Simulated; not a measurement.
# K2Au2S2, PBE: a self-consistent calculation at fixed positions

Program: an electronic-structure code (development build), plane waves with its own PAW datasets. The cell is a known structure type with other elements put in, at an estimated volume, with no exact symmetry. It was generated, and needn't be a real material.

## Input

Lengths are in Å, energies in eV and positions fractional. Keys for the starting density, mixing and convergence are left out.

```yaml
crystal:
  lattice:
    - [3.01560392, 3.59534214, -0.04671604]
    - [3.28322623, -3.8102577, -0.04641367]
    - [0.09632116, 0.00025148, -6.27335548]
  atoms:
    - { symbol: K, position: [0.411812, 0.663232, 0.719918] }
    - { symbol: K, position: [0.617136, 0.341529, 0.248569] }
    - { symbol: Au, position: [0.983645, 0.978666, 0.011425] }
    - { symbol: Au, position: [0.017722, 0.007372, 0.518382] }
    - { symbol: S, position: [0.816631, 0.224451, 0.76542] }
    - { symbol: S, position: [0.207541, 0.824204, 0.260033] }
kpoints:
  mp_grid: { grid: [4, 4, 3], shift: [0.0, 0.5, 0.0] }
magnetization:
  spin_polarized: false
scf:
  occupations: { method: fermi_dirac, width: 0.0293 }
  lower_state_search: "off"
hamiltonian:
  pseudopotentials: { kind: paw }
  xc: pbe
basis:
  ecutwfc: 420
```

## Result

- Free energy: -31181.4606 eV per cell, -5196.9101 eV per atom (its zero depends on the PAW datasets)
- Energy extrapolated to zero smearing: -31181.4606 eV per cell
- Valence electrons: 68
- k-points at the start of the run: 24
- Spin: not polarised

Electrons near each atom are the smooth valence density's integral over a sphere (radii in Å: K 1.40, Au 1.40, S 1.32). The spheres may overlap, only waves up to 11 Å⁻¹ are summed, and the values aren't ionic charges.

| Atom | Electrons |
|---|---|
| K 1 | 7.88 |
| K 2 | 7.88 |
| Au 3 | 18.29 |
| Au 4 | 18.28 |
| S 5 | 5.74 |
| S 6 | 5.96 |

Long-wave Fourier components of the smooth valence density, as the integral over the cell of the density times exp(-iG·r), in electrons:

| h k l | d, Å | Re | Im |
|---|---|---|---|
| 0 0 1 | 6.271 | -1.12 | 0.59 |
| 0 1 0 | 4.963 | 26.7 | 1.06 |
| 1 0 0 | 4.630 | 22.7 | 0.63 |
| 0 1 1 | 3.936 | -2.56 | 0.66 |
| 0 1 -1 | 3.849 | 3.52 | 1.18 |
| 1 0 1 | 3.767 | 1.71 | 4.68 |
| 1 -1 0 | 3.696 | 20.5 | -1.69 |
| 1 0 -1 | 3.684 | 0.34 | 3.55 |
| 1 -1 1 | 3.187 | -13.8 | 0.69 |
| 1 -1 -1 | 3.182 | 13.8 | -1.43 |
| 1 1 0 | 3.142 | 38.8 | -1.33 |
| 0 0 2 | 3.136 | 7.95 | -5.64 |
| 1 1 1 | 2.844 | 3.02 | 4.69 |
| 1 1 -1 | 2.776 | -4.60 | 4.59 |

This state isn't known to be the ground state.
